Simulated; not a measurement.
# PtCuN6, a composed functional: a self-consistent calculation at fixed positions

Program: an electronic-structure code (development build), plane waves with its own PAW datasets. The cell is a known structure type with other elements put in, at an estimated volume. It was generated, and needn't be a real material.

## Input

Lengths are in Å, energies in eV and positions fractional. Keys for the starting density, mixing and convergence are left out.

```yaml
crystal:
  lattice:
    - [4.75198533, 0.0, 0.0]
    - [-2.37599266, 4.11534306, 0.0]
    - [0.0, -2.74355907, 4.37499213]
  atoms:
    - { symbol: Pt, position: [0.0, 0.0, 0.0] }
    - { symbol: Cu, position: [0.5, 0.0, 0.5] }
    - { symbol: "N", position: [0.236, 0.876, 0.751] }
    - { symbol: "N", position: [0.875, 0.111, 0.751] }
    - { symbol: "N", position: [0.64, 0.515, 0.751] }
    - { symbol: "N", position: [0.764, 0.124, 0.249] }
    - { symbol: "N", position: [0.125, 0.889, 0.249] }
    - { symbol: "N", position: [0.36, 0.485, 0.249] }
kpoints:
  mp_grid: { grid: [5, 5, 4], shift: [0.0, 0.5, 0.5] }
magnetization:
  spin_polarized: false
scf:
  occupations: { method: fermi_dirac, width: 0.0157 }
  lower_state_search: "off"
hamiltonian:
  pseudopotentials: { kind: paw }
  xc: { exchange: { pbe: 0.48, rpw86: 0.52 }, correlation: pbesol }
basis:
  ecutwfc: 420
```

## Result

- Free energy: -21525.2391 eV per cell, -2690.6549 eV per atom (its zero depends on the PAW datasets)
- Energy extrapolated to zero smearing: -21525.2355 eV per cell
- Valence electrons: 67
- k-points at the start of the run: 50
- Spin: not polarised

Electrons near each atom are the smooth valence density's integral over a sphere (radii in Å: Pt 1.40, Cu 1.40, N 1.02). The spheres may overlap, only waves up to 11 Å⁻¹ are summed, and the values aren't ionic charges.

| Atom | Electrons |
|---|---|
| Pt 1 | 19.49 |
| Cu 2 | 20.15 |
| N 3 | 4.80 |
| N 4 | 4.81 |
| N 5 | 4.81 |
| N 6 | 4.80 |
| N 7 | 4.81 |
| N 8 | 4.81 |

Long-wave Fourier components of the smooth valence density, as its integral over the cell times exp(-iG·r), in electrons:

| h k l | d, Å | Re | Im |
|---|---|---|---|
| 0 0 1 | 4.375 | -2.65 | 0.00 |
| 0 1 -1 | 3.927 | -1.83 | 0.00 |
| 1 0 0 | 3.927 | -1.83 | 0.00 |
| 1 -1 0 | 3.927 | -1.83 | 0.00 |
| 1 0 -1 | 3.486 | 30.5 | 0.00 |
| 1 -1 1 | 3.486 | 30.5 | 0.00 |
| 0 1 0 | 3.486 | 30.5 | 0.00 |
| 0 1 -2 | 2.566 | 19.6 | 0.00 |
| 1 0 1 | 2.566 | 19.6 | 0.00 |
| 1 -1 -1 | 2.566 | 19.6 | 0.00 |
| 2 -1 0 | 2.376 | 13.7 | 0.00 |
| 1 1 -1 | 2.376 | 13.7 | 0.00 |
| 1 -2 1 | 2.376 | 13.7 | 0.00 |
| 1 0 -2 | 2.213 | -5.39 | 0.00 |

This state isn't known to be the ground state.
